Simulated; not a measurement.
# Y8, a composed functional: a self-consistent calculation at fixed positions

Program: an electronic-structure code (development build), plane waves with its own PAW datasets. The cell is strained, with displaced atoms. It was generated, and needn't be a real material.

## Input

Lengths are in Å, energies in eV and positions fractional. Keys for the starting density, mixing and convergence are left out.

```yaml
crystal:
  lattice:
    - [5.274112, 3.128259, -0.00997]
    - [-3.549231, 6.313947, -0.131149]
    - [1.79343, 3.048871, 5.809465]
  atoms:
    - { symbol: "Y", position: [0.013105, 0.159627, 0.2542] }
    - { symbol: "Y", position: [0.060117, 0.719758, 0.243378] }
    - { symbol: "Y", position: [0.522654, 0.91769, 0.249896] }
    - { symbol: "Y", position: [0.562585, 0.413253, 0.20896] }
    - { symbol: "Y", position: [0.524933, 0.541651, 0.689952] }
    - { symbol: "Y", position: [0.45423, 0.048812, 0.739499] }
    - { symbol: "Y", position: [0.006814, 0.311905, 0.700735] }
    - { symbol: "Y", position: [0.942508, 0.839202, 0.774339] }
kpoints:
  mp_grid: { grid: [4, 3, 3], shift: [0.0, 0.5, 0.0] }
magnetization:
  spin_polarized: false
scf:
  occupations: { method: fermi_dirac }
  lower_state_search: "off"
hamiltonian:
  pseudopotentials: { kind: paw }
  xc: { exchange: r2scan, correlation: pbe }
basis:
  ecutwfc: 500
```

## Result

- Free energy: -30872.7139 eV per cell, -3859.0892 eV per atom (its zero depends on the PAW datasets)
- Energy extrapolated to zero smearing: -30872.5205 eV per cell
- Valence electrons: 88
- k-points at the start of the run: 19
- Spin: not polarised

Electrons near each atom are the smooth valence density's integral over a sphere (radii in Å: Y 1.40). The spheres may overlap, only waves up to 11 Å⁻¹ are summed, and the values aren't ionic charges.

| Atom | Electrons |
|---|---|
| Y 1 | 8.83 |
| Y 2 | 8.85 |
| Y 3 | 8.85 |
| Y 4 | 8.80 |
| Y 5 | 8.79 |
| Y 6 | 8.85 |
| Y 7 | 8.84 |
| Y 8 | 8.83 |

Long-wave Fourier components of the smooth valence density, as its integral over the cell times exp(-iG·r), in electrons:

| h k l | d, Å | Re | Im |
|---|---|---|---|
| 0 1 0 | 6.985 | 4.74 | -0.05 |
| 0 0 1 | 5.844 | -2.81 | -0.86 |
| 1 0 0 | 5.435 | 0.00 | 2.18 |
| 1 0 1 | 5.423 | -0.58 | 0.60 |
| 0 1 1 | 5.211 | 4.07 | 0.77 |
| 1 1 1 | 4.616 | 1.97 | -2.73 |
| 1 -1 0 | 4.519 | 3.70 | -2.73 |
| 1 1 0 | 4.091 | 2.79 | -3.02 |
| 1 -1 1 | 4.014 | -0.21 | 0.43 |
| 0 1 -1 | 3.993 | 0.05 | 3.06 |
| 0 2 0 | 3.492 | 0.97 | 5.91 |
| 0 2 1 | 3.423 | -1.22 | 7.50 |
| 1 0 -1 | 3.292 | 0.83 | 0.85 |
| 1 1 2 | 3.285 | -5.54 | -2.46 |

This state isn't known to be the ground state.
